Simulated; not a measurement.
# Sb4Na2Ca2N, PBE: a self-consistent calculation at fixed positions

Program: an electronic-structure code (development build), plane waves with its own PAW datasets. The cell is a crystal's, with a point defect. It was generated, and needn't be a real material.

## Input

Lengths are in Å, energies in eV and positions fractional. Keys for the starting density, mixing and convergence are left out.

```yaml
crystal:
  lattice:
    - [3.763376, 0.060638, 0.028768]
    - [0.134426, 8.378785, -0.190233]
    - [0.048147, -0.14362, 6.353363]
  atoms:
    - { symbol: Sb, position: [0.253343, 0.175159, 0.750507] }
    - { symbol: Sb, position: [0.735943, 0.826918, 0.243114] }
    - { symbol: Na, position: [0.250352, 0.142754, 0.241565] }
    - { symbol: Na, position: [0.745965, 0.863909, 0.747519] }
    - { symbol: Sb, position: [0.253021, 0.580738, 0.757823] }
    - { symbol: Sb, position: [0.745107, 0.416877, 0.247346] }
    - { symbol: Ca, position: [0.26354, 0.631952, 0.243994] }
    - { symbol: Ca, position: [0.757526, 0.371554, 0.750291] }
    - { symbol: "N", position: [0.761856, 0.658127, 0.015635] }
kpoints:
  mp_grid: { grid: [5, 2, 3], shift: [0.0, 0.5, 0.0] }
magnetization:
  spin_polarized: false
scf:
  occupations: { method: fermi_dirac }
  lower_state_search: "off"
hamiltonian:
  pseudopotentials: { kind: paw }
  xc: pbe
basis:
  ecutwfc: 420
```

## Result

- Free energy: -32921.7492 eV per cell, -3657.9721 eV per atom (its zero depends on the PAW datasets)
- Energy extrapolated to zero smearing: -32921.6616 eV per cell
- Valence electrons: 103
- k-points at the start of the run: 15
- Spin: not polarised

Electrons near each atom are the smooth valence density's integral over a sphere (radii in Å: Sb 1.40, Na 1.40, Ca 1.40, N 1.02). The spheres may overlap, only waves up to 11 Å⁻¹ are summed, and the values aren't ionic charges.

| Atom | Electrons |
|---|---|
| Sb 1 | 13.31 |
| Sb 2 | 13.55 |
| Na 3 | 8.34 |
| Na 4 | 8.35 |
| Sb 5 | 13.23 |
| Sb 6 | 13.26 |
| Ca 7 | 9.31 |
| Ca 8 | 9.24 |
| N 9 | 4.80 |

Long-wave Fourier components of the smooth valence density, as its integral over the cell times exp(-iG·r), in electrons:

| h k l | d, Å | Re | Im |
|---|---|---|---|
| 0 1 0 | 8.369 | -15.5 | 3.55 |
| 0 0 1 | 6.348 | 6.65 | -0.45 |
| 0 1 -1 | 5.173 | -12.5 | 3.80 |
| 0 1 1 | 4.950 | 6.65 | 4.16 |
| 0 2 0 | 4.184 | -6.76 | -3.23 |
| 1 0 0 | 3.761 | -1.83 | 3.73 |
| 0 2 -1 | 3.569 | -8.14 | -5.02 |
| 1 1 0 | 3.474 | -12.8 | -2.76 |
| 0 2 1 | 3.423 | 4.84 | -2.99 |
| 1 -1 0 | 3.390 | 12.3 | -0.65 |
| 1 0 1 | 3.260 | 12.5 | 4.31 |
| 1 0 -1 | 3.213 | -12.0 | 1.57 |
| 0 0 2 | 3.174 | -59.3 | -2.22 |
| 1 1 -1 | 3.052 | 5.94 | -1.06 |

This state isn't known to be the ground state.
